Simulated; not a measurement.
# H7Zn4, HSE06: a self-consistent calculation at fixed positions

Program: an electronic-structure code (development build), plane waves with its own PAW datasets. The system is an isolated atom, molecule or cluster in a periodic box.

## Input

Lengths are in Å, energies in eV and positions fractional. Keys for the starting density, mixing and convergence are left out.

```yaml
crystal:
  lattice:
    - [15.663334, 0.0, 0.0]
    - [0.0, 15.663334, 0.0]
    - [0.0, 0.0, 15.663334]
  atoms:
    - { symbol: H, position: [0.5, 0.5, 0.373023059] }
    - { symbol: H, position: [0.5, 0.373023059, 0.5] }
    - { symbol: H, position: [0.626976941, 0.5, 0.5] }
    - { symbol: H, position: [0.373023059, 0.5, 0.5] }
    - { symbol: H, position: [0.5, 0.626976941, 0.5] }
    - { symbol: H, position: [0.5, 0.5, 0.626976941] }
    - { symbol: H, position: [0.5, 0.5, 0.5] }
    - { symbol: Zn, position: [0.436511529, 0.436511529, 0.436511529] }
    - { symbol: Zn, position: [0.563488471, 0.563488471, 0.436511529] }
    - { symbol: Zn, position: [0.563488471, 0.436511529, 0.563488471] }
    - { symbol: Zn, position: [0.436511529, 0.563488471, 0.563488471] }
kpoints:
  mp_grid: { grid: [1, 1, 1], shift: [0, 0, 0] }
magnetization:
  spin_polarized: false
scf:
  occupations: { method: fermi_dirac }
hamiltonian:
  pseudopotentials: { kind: paw }
  xc: hse06
basis:
  ecutwfc: 420
```

## Result

- Free energy: -13379.5109 eV per cell, -1216.3192 eV per atom (its zero depends on the PAW datasets)
- Valence electrons: 55
- k-points at the start of the run: 1
- Spin: not polarised

Electrons near each atom are the smooth valence density's integral over a sphere (radii in Å: H 0.66, Zn 1.40). The spheres may overlap, only waves up to 11 Å⁻¹ are summed, and the values aren't ionic charges.

| Atom | Electrons |
|---|---|
| H 1 | 0.67 |
| H 2 | 0.67 |
| H 3 | 0.67 |
| H 4 | 0.67 |
| H 5 | 0.67 |
| H 6 | 0.67 |
| H 7 | 0.82 |
| Zn 8 | 11.35 |
| Zn 9 | 11.35 |
| Zn 10 | 11.35 |
| Zn 11 | 11.35 |

Long-wave Fourier components of the smooth valence density, as its integral over the cell times exp(-iG·r), in electrons:

| h k l | d, Å | Re | Im |
|---|---|---|---|
| 0 0 1 | 15.663 | -49.8 | 0.00 |
| 0 1 0 | 15.663 | -49.8 | 0.00 |
| 1 0 0 | 15.663 | -49.8 | 0.00 |
| 0 1 1 | 11.076 | 45.0 | 0.00 |
| 0 1 -1 | 11.076 | 45.0 | 0.00 |
| 1 0 1 | 11.076 | 45.0 | 0.00 |
| 1 0 -1 | 11.076 | 45.0 | 0.00 |
| 1 1 0 | 11.076 | 45.0 | 0.00 |
| 1 -1 0 | 11.076 | 45.0 | 0.00 |
| 1 1 1 | 9.043 | -40.7 | 2.60 |
| 1 1 -1 | 9.043 | -40.7 | -2.60 |
| 1 -1 1 | 9.043 | -40.7 | -2.60 |
| 1 -1 -1 | 9.043 | -40.7 | 2.60 |
| 0 0 2 | 7.832 | 36.1 | 0.00 |

This state isn't known to be the ground state.
